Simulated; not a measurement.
# F3Ag3Ca3, r2SCAN: a self-consistent calculation at fixed positions

Program: an electronic-structure code (development build), plane waves with its own PAW datasets. The cell is a known structure type with other elements put in, at an estimated volume. It was generated, and needn't be a real material.

## Input

Lengths are in Å, energies in eV and positions fractional. Keys for the starting density, mixing and convergence are left out.

```yaml
crystal:
  lattice:
    - [6.764575, 0.0, 0.0]
    - [-3.382287, 5.858295, 0.0]
    - [0.0, 0.0, 4.007855]
  atoms:
    - { symbol: F, position: [0.3333, 0.6667, 0.0] }
    - { symbol: F, position: [0.6667, 0.3333, 0.0] }
    - { symbol: Ag, position: [0.2505, 0.0, 0.0] }
    - { symbol: Ag, position: [0.7495, 0.7495, 0.0] }
    - { symbol: Ag, position: [0.0, 0.2505, 0.0] }
    - { symbol: Ca, position: [0.5871, 0.0, 0.5] }
    - { symbol: Ca, position: [0.4129, 0.4129, 0.5] }
    - { symbol: Ca, position: [0.0, 0.5871, 0.5] }
    - { symbol: F, position: [0.0, 0.0, 0.5] }
kpoints:
  mp_grid: { grid: [3, 3, 5], shift: [0.0, 0.0, 0.0] }
magnetization:
  spin_polarized: false
scf:
  occupations: { method: fermi_dirac }
  lower_state_search: "off"
hamiltonian:
  pseudopotentials: { kind: paw }
  xc: r2scan
basis:
  ecutwfc: 500
```

## Result

- Free energy: -30708.0817 eV per cell, -3412.0091 eV per atom (its zero depends on the PAW datasets)
- Energy extrapolated to zero smearing: -30708.0443 eV per cell
- Valence electrons: 108
- k-points at the start of the run: 12
- Spin: not polarised

Electrons near each atom are the smooth valence density's integral over a sphere (radii in Å: F 0.96, Ag 1.40, Ca 1.40). The spheres may overlap, only waves up to 11 Å⁻¹ are summed, and the values aren't ionic charges.

| Atom | Electrons |
|---|---|
| F 1 | 6.68 |
| F 2 | 6.68 |
| Ag 3 | 18.13 |
| Ag 4 | 18.13 |
| Ag 5 | 18.13 |
| Ca 6 | 8.39 |
| Ca 7 | 8.39 |
| Ca 8 | 8.39 |
| F 9 | 6.68 |

Long-wave Fourier components of the smooth valence density, as its integral over the cell times exp(-iG·r), in electrons:

| h k l | d, Å | Re | Im |
|---|---|---|---|
| 0 1 0 | 5.858 | 11.1 | 0.00 |
| 1 0 0 | 5.858 | 11.1 | 0.00 |
| 1 -1 0 | 5.858 | 11.1 | 0.00 |
| 0 0 1 | 4.008 | 30.8 | 0.00 |
| 1 1 0 | 3.382 | -4.28 | -15.9 |
| 1 -2 0 | 3.382 | -4.28 | -15.9 |
| 2 -1 0 | 3.382 | -4.28 | 15.9 |
| 0 1 1 | 3.308 | 6.05 | 0.00 |
| 0 1 -1 | 3.308 | 6.05 | 0.00 |
| 1 0 1 | 3.308 | 6.05 | 0.00 |
| 1 0 -1 | 3.308 | 6.05 | 0.00 |
| 1 -1 1 | 3.308 | 6.05 | 0.00 |
| 1 -1 -1 | 3.308 | 6.05 | 0.00 |
| 0 2 0 | 2.929 | -1.89 | 0.00 |

This state isn't known to be the ground state.
